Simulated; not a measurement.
# Ce2Co2O6, r2SCAN: a self-consistent calculation at fixed positions

Program: an electronic-structure code (development build), plane waves with its own PAW datasets. The cell is a known structure type with other elements put in, at an estimated volume. It was generated, and needn't be a real material.

## Input

Lengths are in Å, energies in eV and positions fractional. Keys for the starting density, mixing and convergence are left out.

```yaml
crystal:
  lattice:
    - [2.69214136, 1.55430891, 4.31157381]
    - [-2.69214136, 1.55430891, 4.31157381]
    - [0.0, -3.10861782, 4.31157381]
  atoms:
    - { symbol: Ce, position: [0.25, 0.25, 0.25] }
    - { symbol: Ce, position: [0.75, 0.75, 0.75] }
    - { symbol: Co, position: [0.0, 0.0, 0.0] }
    - { symbol: Co, position: [0.5, 0.5, 0.5] }
    - { symbol: O, position: [0.7968, 0.7032, 0.25] }
    - { symbol: O, position: [0.25, 0.7968, 0.7032] }
    - { symbol: O, position: [0.7032, 0.25, 0.7968] }
    - { symbol: O, position: [0.2032, 0.2968, 0.75] }
    - { symbol: O, position: [0.75, 0.2032, 0.2968] }
    - { symbol: O, position: [0.2968, 0.75, 0.2032] }
kpoints:
  mp_grid: { grid: [4, 4, 4], shift: [0.0, 0.0, 0.0] }
magnetization:
  spin_polarized: false
scf:
  occupations: { method: fermi_dirac }
  lower_state_search: standard
hamiltonian:
  pseudopotentials: { kind: paw }
  xc: r2scan
basis:
  ecutwfc: 500
```

## Result

- Free energy: -26863.3224 eV per cell, -2686.3322 eV per atom (its zero depends on the PAW datasets)
- Energy extrapolated to zero smearing: -26863.0635 eV per cell
- Valence electrons: 94
- k-points at the start of the run: 13
- Spin: not polarised

Electrons near each atom are the smooth valence density's integral over a sphere (radii in Å: Ce 1.40, Co 1.39, O 0.95). The spheres may overlap, only waves up to 11 Å⁻¹ are summed, and the values aren't ionic charges.

| Atom | Electrons |
|---|---|
| Ce 1 | 9.22 |
| Ce 2 | 9.22 |
| Co 3 | 17.95 |
| Co 4 | 17.95 |
| O 5 | 5.76 |
| O 6 | 5.76 |
| O 7 | 5.76 |
| O 8 | 5.76 |
| O 9 | 5.76 |
| O 10 | 5.76 |

Long-wave Fourier components of the smooth valence density, as its integral over the cell times exp(-iG·r), in electrons:

| h k l | d, Å | Re | Im |
|---|---|---|---|
| 0 1 1 | 3.782 | 24.2 | 0.00 |
| 1 0 1 | 3.782 | 24.2 | 0.00 |
| 1 1 0 | 3.782 | 24.2 | 0.00 |
| 0 1 -1 | 2.692 | 21.9 | 0.00 |
| 1 0 -1 | 2.692 | 21.9 | 0.00 |
| 1 -1 0 | 2.692 | 21.9 | 0.00 |
| 1 1 2 | 2.657 | 23.0 | 0.00 |
| 1 2 1 | 2.657 | 23.0 | 0.00 |
| 2 1 1 | 2.657 | 23.0 | 0.00 |
| 0 1 2 | 2.284 | 8.22 | 0.00 |
| 0 2 1 | 2.284 | -8.22 | 0.00 |
| 1 0 2 | 2.284 | -8.22 | 0.00 |
| 2 0 1 | 2.284 | 8.22 | 0.00 |
| 1 2 0 | 2.284 | 8.22 | 0.00 |

This state isn't known to be the ground state.
